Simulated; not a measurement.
# SnCsBr3, r2SCAN: a self-consistent calculation at fixed positions

Program: an electronic-structure code (development build), plane waves with its own PAW datasets. The cell is a known structure type with other elements put in, at an estimated volume. It was generated, and needn't be a real material.

## Input

Lengths are in Å, energies in eV and positions fractional. Keys for the starting density, mixing and convergence are left out.

```yaml
crystal:
  lattice:
    - [5.658776, 0.0, 0.0]
    - [0.0, 5.658776, 0.0]
    - [0.0, 0.0, 5.658776]
  atoms:
    - { symbol: Sn, position: [0.5, 0.5, 0.5] }
    - { symbol: Cs, position: [0.0, 0.0, 0.0] }
    - { symbol: Br, position: [0.5, 0.5, 0.0] }
    - { symbol: Br, position: [0.0, 0.5, 0.5] }
    - { symbol: Br, position: [0.5, 0.0, 0.5] }
kpoints:
  mp_grid: { grid: [3, 3, 3], shift: [0.0, 0.0, 0.0] }
magnetization:
  spin_polarized: false
scf:
  occupations: { method: tetrahedron }
  lower_state_search: "off"
hamiltonian:
  pseudopotentials: { kind: paw }
  xc: r2scan
basis:
  ecutwfc: 500
```

## Result

- Free energy: -20110.0136 eV per cell, -4022.0027 eV per atom (its zero depends on the PAW datasets)
- Valence electrons: 44
- k-points at the start of the run: 4
- Spin: not polarised

Electrons near each atom are the smooth valence density's integral over a sphere (radii in Å: Sn 1.40, Cs 1.40, Br 1.40). The spheres may overlap, only waves up to 11 Å⁻¹ are summed, and the values aren't ionic charges.

| Atom | Electrons |
|---|---|
| Sn 1 | 12.08 |
| Cs 2 | 6.67 |
| Br 3 | 6.12 |
| Br 4 | 6.12 |
| Br 5 | 6.12 |

Long-wave Fourier components of the smooth valence density, as its integral over the cell times exp(-iG·r), in electrons:

| h k l | d, Å | Re | Im |
|---|---|---|---|
| 0 0 1 | 5.659 | -10.8 | 0.00 |
| 0 1 0 | 5.659 | -10.8 | 0.00 |
| 1 0 0 | 5.659 | -10.8 | 0.00 |
| 0 1 1 | 4.001 | 10.2 | 0.00 |
| 0 1 -1 | 4.001 | 10.2 | 0.00 |
| 1 0 1 | 4.001 | 10.2 | 0.00 |
| 1 0 -1 | 4.001 | 10.2 | 0.00 |
| 1 1 0 | 4.001 | 10.2 | 0.00 |
| 1 -1 0 | 4.001 | 10.2 | 0.00 |
| 1 1 1 | 3.267 | 4.82 | 0.00 |
| 1 1 -1 | 3.267 | 4.82 | 0.00 |
| 1 -1 1 | 3.267 | 4.82 | 0.00 |
| 1 -1 -1 | 3.267 | 4.82 | 0.00 |
| 0 0 2 | 2.829 | 18.0 | 0.00 |

This state isn't known to be the ground state.
